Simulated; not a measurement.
# Al5Y6Ge4Ni2, LDA: a self-consistent calculation at fixed positions

Program: an electronic-structure code (development build), plane waves with its own PAW datasets. The cell is a crystal's, with a point defect. It was generated, and needn't be a real material.

## Input

Lengths are in Å, energies in eV and positions fractional. Keys for the starting density, mixing and convergence are left out.

```yaml
crystal:
  lattice:
    - [7.076585, 0.09315, -0.183391]
    - [-0.016558, 6.837604, 4.145839]
    - [-0.202858, -7.005128, 4.425877]
  atoms:
    - { symbol: Al, position: [0.235301, 0.247278, 0.232603] }
    - { symbol: Al, position: [0.767057, 0.130669, 0.35158] }
    - { symbol: Al, position: [0.757437, 0.64588, 0.87669] }
    - { symbol: Al, position: [0.008056, 0.339705, 0.140738] }
    - { symbol: Al, position: [0.008302, 0.858965, 0.646495] }
    - { symbol: "Y", position: [0.599484, 0.992012, 0.990352] }
    - { symbol: "Y", position: [0.595178, 0.50506, 0.488646] }
    - { symbol: "Y", position: [0.386893, 0.709777, 0.287803] }
    - { symbol: "Y", position: [0.418741, 0.195465, 0.808814] }
    - { symbol: "Y", position: [0.989078, 0.808596, 0.216501] }
    - { symbol: "Y", position: [0.000143, 0.300641, 0.695901] }
    - { symbol: Ge, position: [0.324225, 0.088393, 0.415866] }
    - { symbol: Ge, position: [0.322825, 0.59348, 0.911011] }
    - { symbol: Ge, position: [0.660084, 0.433331, 0.076327] }
    - { symbol: Ge, position: [0.682642, 0.928847, 0.60471] }
    - { symbol: Ni, position: [0.017206, 0.976288, 0.993809] }
    - { symbol: Ni, position: [0.023317, 0.518726, 0.493684] }
kpoints:
  mp_grid: { grid: [3, 3, 3], shift: [0.0, 0.0, 0.5] }
magnetization:
  spin_polarized: false
scf:
  occupations: { method: fermi_dirac }
  lower_state_search: "off"
hamiltonian:
  pseudopotentials: { kind: paw }
  xc: lda
basis:
  ecutwfc: 420
```

## Result

- Free energy: -53445.1417 eV per cell, -3143.8319 eV per atom (its zero depends on the PAW datasets)
- Energy extrapolated to zero smearing: -53444.9205 eV per cell
- Valence electrons: 173
- k-points at the start of the run: 14
- Spin: not polarised

Electrons near each atom are the smooth valence density's integral over a sphere (radii in Å: Al 1.40, Y 1.40, Ge 1.40, Ni 1.38). The spheres may overlap, only waves up to 11 Å⁻¹ are summed, and the values aren't ionic charges.

| Atom | Electrons |
|---|---|
| Al 1 | 2.33 |
| Al 2 | 1.97 |
| Al 3 | 1.96 |
| Al 4 | 2.25 |
| Al 5 | 2.01 |
| Y 6 | 8.94 |
| Y 7 | 8.84 |
| Y 8 | 8.96 |
| Y 9 | 8.99 |
| Y 10 | 8.94 |
| Y 11 | 8.82 |
| Ge 12 | 12.95 |
| Ge 13 | 12.73 |
| Ge 14 | 12.93 |
| Ge 15 | 12.95 |
| Ni 16 | 17.43 |
| Ni 17 | 17.37 |

Long-wave Fourier components of the smooth valence density, as its integral over the cell times exp(-iG·r), in electrons:

| h k l | d, Å | Re | Im |
|---|---|---|---|
| 0 0 1 | 7.407 | 1.67 | -1.05 |
| 0 1 0 | 7.155 | 1.71 | 3.79 |
| 1 0 0 | 7.068 | 3.26 | -1.97 |
| 0 1 -1 | 6.916 | 0.89 | 0.00 |
| 1 0 -1 | 5.266 | 0.59 | 2.48 |
| 1 -1 0 | 5.104 | 2.33 | -2.79 |
| 1 1 -1 | 5.006 | 57.1 | 23.0 |
| 1 0 1 | 4.973 | -7.68 | 0.02 |
| 1 1 0 | 4.956 | 0.06 | 5.92 |
| 1 -1 1 | 4.882 | 0.11 | -4.33 |
| 0 1 1 | 4.279 | 22.0 | 5.17 |
| 0 1 -2 | 4.126 | -3.42 | 3.17 |
| 0 2 -1 | 3.995 | 0.16 | 5.83 |
| 1 -1 -1 | 3.746 | 41.3 | -1.77 |

This state isn't known to be the ground state.
